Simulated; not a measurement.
# Nb2O6Ca2, PBE: a self-consistent calculation at fixed positions

Program: an electronic-structure code (development build), plane waves with its own PAW datasets. The cell is a known structure type with other elements put in, at an estimated volume. It was generated, and needn't be a real material.

## Input

Lengths are in Å, energies in eV and positions fractional. Keys for the starting density, mixing and convergence are left out.

```yaml
crystal:
  lattice:
    - [0.0, 4.15052519, 4.15052519]
    - [4.15052519, 0.0, 4.15052519]
    - [4.15052519, 4.15052519, 0.0]
  atoms:
    - { symbol: Nb, position: [0.0, 0.0, 0.0], spin: 1.0 }
    - { symbol: Nb, position: [0.5, 0.5, 0.5], spin: -1.0 }
    - { symbol: O, position: [0.75, 0.25, 0.25] }
    - { symbol: O, position: [0.25, 0.75, 0.75] }
    - { symbol: O, position: [0.25, 0.75, 0.25] }
    - { symbol: O, position: [0.75, 0.25, 0.75] }
    - { symbol: O, position: [0.25, 0.25, 0.75] }
    - { symbol: O, position: [0.75, 0.75, 0.25] }
    - { symbol: Ca, position: [0.25, 0.25, 0.25] }
    - { symbol: Ca, position: [0.75, 0.75, 0.75] }
kpoints:
  mp_grid: { grid: [4, 4, 4], shift: [0.0, 0.0, 0.0] }
magnetization:
  spin_polarized: true
scf:
  occupations: { method: fermi_dirac }
hamiltonian:
  pseudopotentials: { kind: paw }
  xc: pbe
basis:
  ecutwfc: 420
```

## Result

- Free energy: -16154.7506 eV per cell, -1615.4751 eV per atom (its zero depends on the PAW datasets)
- Energy extrapolated to zero smearing: -16154.7052 eV per cell
- Valence electrons: 82
- k-points at the start of the run: 8
- Spin: collinear, with every site's spin moment under 0.01 μB

Electrons near each atom are the smooth valence density's integral over a sphere (radii in Å: Nb 1.40, O 0.95, Ca 1.40). The spheres may overlap, only waves up to 11 Å⁻¹ are summed, and the values aren't ionic charges.

| Atom | Electrons |
|---|---|
| Nb 1 | 11.66 |
| Nb 2 | 11.66 |
| O 3 | 5.68 |
| O 4 | 5.68 |
| O 5 | 5.68 |
| O 6 | 5.68 |
| O 7 | 5.68 |
| O 8 | 5.68 |
| Ca 9 | 8.22 |
| Ca 10 | 8.22 |

Long-wave Fourier components of the smooth valence density, as the integral over the cell of the density times exp(-iG·r), in electrons:

| h k l | d, Å | Re | Im |
|---|---|---|---|
| 0 1 1 | 4.151 | 14.3 | 0.00 |
| 1 0 1 | 4.151 | 14.3 | 0.00 |
| 1 1 0 | 4.151 | 14.3 | 0.00 |
| 0 1 -1 | 2.935 | 15.0 | 0.00 |
| 1 0 -1 | 2.935 | 15.0 | 0.00 |
| 1 1 2 | 2.935 | 15.0 | 0.00 |
| 1 2 1 | 2.935 | 15.0 | 0.00 |
| 1 -1 0 | 2.935 | 15.0 | 0.00 |
| 2 1 1 | 2.935 | 15.0 | 0.00 |
| 0 0 2 | 2.396 | -21.4 | 0.00 |
| 0 2 0 | 2.396 | -21.4 | 0.00 |
| 2 0 0 | 2.396 | -21.4 | 0.00 |
| 2 2 2 | 2.396 | -21.4 | 0.00 |
| 0 2 2 | 2.075 | 34.5 | 0.00 |

This state isn't known to be the ground state.
